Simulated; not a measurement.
# Ir3LaGa2Se2Mo, r2SCAN: a self-consistent calculation at fixed positions

Program: an electronic-structure code (development build), plane waves with its own PAW datasets. The cell is a stack of two films. It was generated, and needn't be a real material.

## Input

Lengths are in Å, energies in eV and positions fractional. Keys for the starting density, mixing and convergence are left out.

```yaml
crystal:
  lattice:
    - [3.621669, 0.027066, 0.020682]
    - [0.046349, 6.245567, 0.048791]
    - [0.045094, 0.062126, 7.913081]
  atoms:
    - { symbol: Ir, position: [0.365763, 0.983701, 0.425381] }
    - { symbol: Ir, position: [0.440575, 0.710663, 0.071541] }
    - { symbol: Ir, position: [0.378201, 0.448433, 0.417984] }
    - { symbol: La, position: [0.910396, 0.215373, 0.120537] }
    - { symbol: Ga, position: [0.85809, 0.675631, 0.291903] }
    - { symbol: Ga, position: [0.931536, 0.227959, 0.474678] }
    - { symbol: Se, position: [0.447736, 0.891208, 0.803658] }
    - { symbol: Mo, position: [0.892378, 0.60879, 0.741753] }
    - { symbol: Se, position: [0.462013, 0.426768, 0.907442] }
kpoints:
  mp_grid: { grid: [5, 3, 3], shift: [0.0, 0.5, 0.0] }
magnetization:
  spin_polarized: false
scf:
  occupations: { method: fermi_dirac }
  lower_state_search: "off"
hamiltonian:
  pseudopotentials: { kind: paw }
  xc: r2scan
basis:
  ecutwfc: 500
```

## Result

- Free energy: -65615.2266 eV per cell, -7290.5807 eV per atom (its zero depends on the PAW datasets)
- Energy extrapolated to zero smearing: -65615.1478 eV per cell
- Valence electrons: 134
- k-points at the start of the run: 23
- Spin: not polarised

Electrons near each atom are the smooth valence density's integral over a sphere (radii in Å: Ir 1.40, La 1.40, Ga 1.40, Se 1.40, Mo 1.40). The spheres may overlap, only waves up to 11 Å⁻¹ are summed, and the values aren't ionic charges.

| Atom | Electrons |
|---|---|
| Ir 1 | 15.94 |
| Ir 2 | 16.28 |
| Ir 3 | 16.19 |
| La 4 | 8.29 |
| Ga 5 | 12.47 |
| Ga 6 | 13.04 |
| Se 7 | 15.27 |
| Mo 8 | 12.57 |
| Se 9 | 15.79 |

Long-wave Fourier components of the smooth valence density, as its integral over the cell times exp(-iG·r), in electrons:

| h k l | d, Å | Re | Im |
|---|---|---|---|
| 0 0 1 | 7.912 | -5.24 | -6.67 |
| 0 1 0 | 6.245 | -15.9 | 12.1 |
| 0 1 1 | 4.939 | -13.7 | 15.4 |
| 0 1 -1 | 4.865 | -4.90 | 15.3 |
| 0 0 2 | 3.956 | 8.00 | 32.0 |
| 1 0 0 | 3.621 | -23.5 | -7.48 |
| 0 1 2 | 3.365 | 5.21 | -28.3 |
| 0 1 -2 | 3.319 | -5.54 | -20.2 |
| 1 0 1 | 3.307 | -16.4 | -5.65 |
| 1 0 -1 | 3.279 | -16.5 | 10.7 |
| 1 1 0 | 3.153 | -1.79 | -18.9 |
| 0 2 0 | 3.122 | 1.70 | 3.71 |
| 1 -1 0 | 3.113 | -0.92 | 5.56 |
| 1 1 1 | 2.947 | 11.8 | -4.52 |

This state isn't known to be the ground state.
